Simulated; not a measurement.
# Ta2O6Li2, PBE: a self-consistent calculation at fixed positions

Program: an electronic-structure code (development build), plane waves with its own PAW datasets. The cell is strained, with displaced atoms. It was generated, and needn't be a real material.

## Input

Lengths are in Å, energies in eV and positions fractional. Keys for the starting density, mixing and convergence are left out.

```yaml
crystal:
  lattice:
    - [5.137175, 0.081891, -0.032114]
    - [-2.497668, 4.450891, 0.065289]
    - [-2.573575, 1.507008, 4.616186]
  atoms:
    - { symbol: Ta, position: [0.994692, 0.995989, 0.007398] }
    - { symbol: Ta, position: [0.500269, 0.502477, 0.509742] }
    - { symbol: O, position: [0.103124, 0.273416, 0.206209] }
    - { symbol: O, position: [0.73715, 0.647527, 0.209661] }
    - { symbol: O, position: [0.337946, 0.882821, 0.197902] }
    - { symbol: O, position: [0.244576, 0.378789, 0.725677] }
    - { symbol: O, position: [0.879592, 0.770956, 0.719486] }
    - { symbol: O, position: [0.625773, 0.136299, 0.704707] }
    - { symbol: Li, position: [0.276888, 0.736831, 0.841941] }
    - { symbol: Li, position: [0.785256, 0.218377, 0.33456] }
kpoints:
  mp_grid: { grid: [4, 4, 4], shift: [0.5, 0.0, 0.0] }
magnetization:
  spin_polarized: false
scf:
  occupations: { method: fermi_dirac }
  lower_state_search: "off"
hamiltonian:
  pseudopotentials: { kind: paw }
  xc: pbe
basis:
  ecutwfc: 420
```

## Result

- Free energy: -23690.1783 eV per cell, -2369.0178 eV per atom (its zero depends on the PAW datasets)
- Energy extrapolated to zero smearing: -23690.1783 eV per cell
- Valence electrons: 68
- k-points at the start of the run: 32
- Spin: not polarised

Electrons near each atom are the smooth valence density's integral over a sphere (radii in Å: Ta 1.40, O 0.95, Li 1.40). The spheres may overlap, only waves up to 11 Å⁻¹ are summed, and the values aren't ionic charges.

| Atom | Electrons |
|---|---|
| Ta 1 | 12.39 |
| Ta 2 | 11.81 |
| O 3 | 5.78 |
| O 4 | 5.83 |
| O 5 | 5.89 |
| O 6 | 5.81 |
| O 7 | 5.78 |
| O 8 | 5.83 |
| Li 9 | 3.34 |
| Li 10 | 3.24 |

Long-wave Fourier components of the smooth valence density, as its integral over the cell times exp(-iG·r), in electrons:

| h k l | d, Å | Re | Im |
|---|---|---|---|
| 0 0 1 | 4.583 | 1.32 | 0.36 |
| 1 0 0 | 4.294 | 1.51 | -0.03 |
| 0 1 0 | 4.240 | 0.56 | 0.54 |
| 1 -1 -1 | 4.215 | -0.15 | -0.52 |
| 0 1 1 | 3.798 | 16.4 | 2.60 |
| 1 0 -1 | 3.777 | 16.4 | -1.55 |
| 1 -1 0 | 3.668 | 15.8 | 2.05 |
| 1 -1 -2 | 2.737 | 10.2 | 3.48 |
| 1 0 1 | 2.736 | 11.1 | -5.01 |
| 0 1 -1 | 2.700 | 10.0 | 3.91 |
| 1 1 0 | 2.622 | 4.07 | 0.71 |
| 2 -1 -1 | 2.567 | 0.09 | 1.09 |
| 1 -2 -1 | 2.550 | 4.04 | 0.75 |
| 0 1 2 | 2.368 | 0.28 | -0.44 |

This state isn't known to be the ground state.
